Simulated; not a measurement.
# Fe2F6, PBEsol with spin-orbit coupling: a self-consistent calculation at fixed positions

Program: an electronic-structure code (development build), plane waves with its own PAW datasets. The cell is strained, with displaced atoms. It was generated, and needn't be a real material.

## Input

Lengths are in Å, energies in eV and positions fractional. Keys for the starting density, mixing and convergence are left out.

```yaml
crystal:
  lattice:
    - [4.918765, 0.000924, -0.068036]
    - [-2.522098, 1.330219, 4.429565]
    - [2.458583, -4.092428, -0.00257]
  atoms:
    - { symbol: Fe, position: [0.021963, 0.015518, 0.005029], spin: 4, spin_axis: [-0.56898, 0.82174, -0.03159] }
    - { symbol: Fe, position: [0.488538, 0.497705, 0.56041], spin: 4, spin_axis: [0.54106, -0.23819, 0.80655] }
    - { symbol: F, position: [0.068951, 0.248588, 0.759976] }
    - { symbol: F, position: [0.724369, 0.248735, 0.415268] }
    - { symbol: F, position: [0.402769, 0.249584, 0.09381] }
    - { symbol: F, position: [0.912507, 0.726843, 0.24578] }
    - { symbol: F, position: [0.228316, 0.747525, 0.595621] }
    - { symbol: F, position: [0.589695, 0.708626, 0.87221] }
kpoints:
  mp_grid: { grid: [5, 4, 5], shift: [0.0, 0.5, 0.0] }
magnetization:
  noncollinear: true
  spin_orbit: true
scf:
  occupations: { method: methfessel_paxton, width: 0.0179 }
hamiltonian:
  pseudopotentials: { kind: paw_fr }
  xc: pbesol
basis:
  ecutwfc: 420
```

## Result

- Free energy: -13699.1118 eV per cell, -1712.3890 eV per atom (its zero depends on the PAW datasets)
- Energy extrapolated to zero smearing: -13699.1118 eV per cell
- Valence electrons: 74
- k-points at the start of the run: 100
- Spin: spinor wavefunctions
- Total spin moment of the cell: about (0.0, 0.1, 0.1) μB

Electrons near each atom are the smooth valence density's integral over a sphere (radii in Å: Fe 1.40, F 0.96). The spheres may overlap, only waves up to 11 Å⁻¹ are summed, and the values aren't ionic charges. The spin moments are the program's own, under a smooth weight round each atom that overlaps its neighbours', so an atom can show some of a neighbour's spin and they needn't add up to the total.

| Atom | Electrons | Spin moment (x, y, z), μB |
|---|---|---|
| Fe 1 | 15.98 | -1.75, 2.35, -2.47 |
| Fe 2 | 17.44 | 1.75, -2.24, 2.48 |
| F 3 | 6.74 | 0.05, -0.05, 0.07 |
| F 4 | 6.72 | 0.09, -0.11, 0.13 |
| F 5 | 6.71 | -0.16, 0.22, -0.23 |
| F 6 | 6.68 | 0.00, 0.01, 0.00 |
| F 7 | 6.68 | -0.09, 0.12, -0.12 |
| F 8 | 6.93 | 0.38, -0.48, 0.53 |

Long-wave Fourier components of the smooth valence density, as its integral over the cell times exp(-iG·r), in electrons:

| h k l | d, Å | Re | Im |
|---|---|---|---|
| 0 1 0 | 4.404 | -2.56 | -1.72 |
| 1 -1 1 | 4.035 | 0.11 | 4.48 |
| 1 0 0 | 3.979 | 0.40 | -2.32 |
| 0 0 1 | 3.926 | 0.39 | 5.54 |
| 1 -1 0 | 3.606 | 25.0 | -2.44 |
| 1 0 1 | 3.527 | 24.1 | -6.25 |
| 0 1 -1 | 3.455 | 23.8 | 3.07 |
| 1 -2 1 | 2.621 | 20.4 | -4.51 |
| 0 1 1 | 2.590 | 17.1 | -6.04 |
| 1 1 0 | 2.561 | 20.2 | -1.32 |
| 2 -1 1 | 2.459 | 3.07 | -6.14 |
| 1 0 -1 | 2.386 | 6.80 | 2.19 |
| 1 -1 2 | 2.386 | 2.78 | -7.92 |
| 1 -2 0 | 2.272 | -2.43 | -0.48 |

This state isn't known to be the ground state.
